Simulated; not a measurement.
# Pt4In6, r2SCAN: a self-consistent calculation at fixed positions

Program: an electronic-structure code (development build), plane waves with its own PAW datasets. The cell is a known structure type with other elements put in, then strained and with its atoms displaced. It was generated, and needn't be a real material.

## Input

Lengths are in Å, energies in eV and positions fractional. Keys for the starting density, mixing and convergence are left out.

```yaml
crystal:
  lattice:
    - [4.910901, 2.988533, 0.117711]
    - [5.067447, -3.256883, 0.160051]
    - [1.619696, 0.007706, -7.561691]
  atoms:
    - { symbol: Pt, position: [0.336961, 0.953741, 0.018421] }
    - { symbol: Pt, position: [0.012297, 0.718367, 0.476636] }
    - { symbol: Pt, position: [0.714036, 0.018664, 3.1e-05] }
    - { symbol: Pt, position: [0.995178, 0.29477, 0.488767] }
    - { symbol: In, position: [0.134798, 0.887646, 0.748237] }
    - { symbol: In, position: [0.85745, 0.112793, 0.255148] }
    - { symbol: In, position: [0.493527, 0.211014, 0.654846] }
    - { symbol: In, position: [0.794167, 0.500903, 0.849981] }
    - { symbol: In, position: [0.541919, 0.792319, 0.356327] }
    - { symbol: In, position: [0.192544, 0.478472, 0.165913] }
kpoints:
  mp_grid: { grid: [4, 4, 3], shift: [0.5, 0.5, 0.0] }
magnetization:
  spin_polarized: false
scf:
  occupations: { method: fermi_dirac }
  lower_state_search: "off"
hamiltonian:
  pseudopotentials: { kind: paw }
  xc: r2scan
basis:
  ecutwfc: 500
```

## Result

- Free energy: -83819.4353 eV per cell, -8381.9435 eV per atom (its zero depends on the PAW datasets)
- Energy extrapolated to zero smearing: -83819.3436 eV per cell
- Valence electrons: 150
- k-points at the start of the run: 24
- Spin: not polarised

Electrons near each atom are the smooth valence density's integral over a sphere (radii in Å: Pt 1.40, In 1.40). The spheres may overlap, only waves up to 11 Å⁻¹ are summed, and the values aren't ionic charges.

| Atom | Electrons |
|---|---|
| Pt 1 | 17.07 |
| Pt 2 | 17.02 |
| Pt 3 | 17.17 |
| Pt 4 | 16.98 |
| In 5 | 11.47 |
| In 6 | 11.66 |
| In 7 | 11.26 |
| In 8 | 11.25 |
| In 9 | 11.30 |
| In 10 | 11.29 |

Long-wave Fourier components of the smooth valence density, as its integral over the cell times exp(-iG·r), in electrons:

| h k l | d, Å | Re | Im |
|---|---|---|---|
| 0 0 1 | 7.603 | -1.45 | -5.66 |
| 0 1 0 | 5.396 | 23.0 | 1.44 |
| 1 0 0 | 5.141 | 18.4 | 4.00 |
| 1 1 0 | 4.902 | -6.33 | 1.36 |
| 0 1 1 | 4.600 | 23.7 | 0.74 |
| 1 1 1 | 4.512 | 3.75 | 3.40 |
| 1 0 1 | 4.484 | -24.1 | -1.54 |
| 0 1 -1 | 4.225 | 17.1 | 1.66 |
| 1 0 -1 | 4.064 | -23.5 | 4.97 |
| 1 1 -1 | 3.815 | -2.74 | -4.99 |
| 0 0 2 | 3.802 | 20.8 | 4.13 |
| 1 1 2 | 3.311 | 3.20 | -2.63 |
| 0 1 2 | 3.248 | -6.35 | -0.60 |
| 1 0 2 | 3.224 | -12.3 | 8.06 |

This state isn't known to be the ground state.
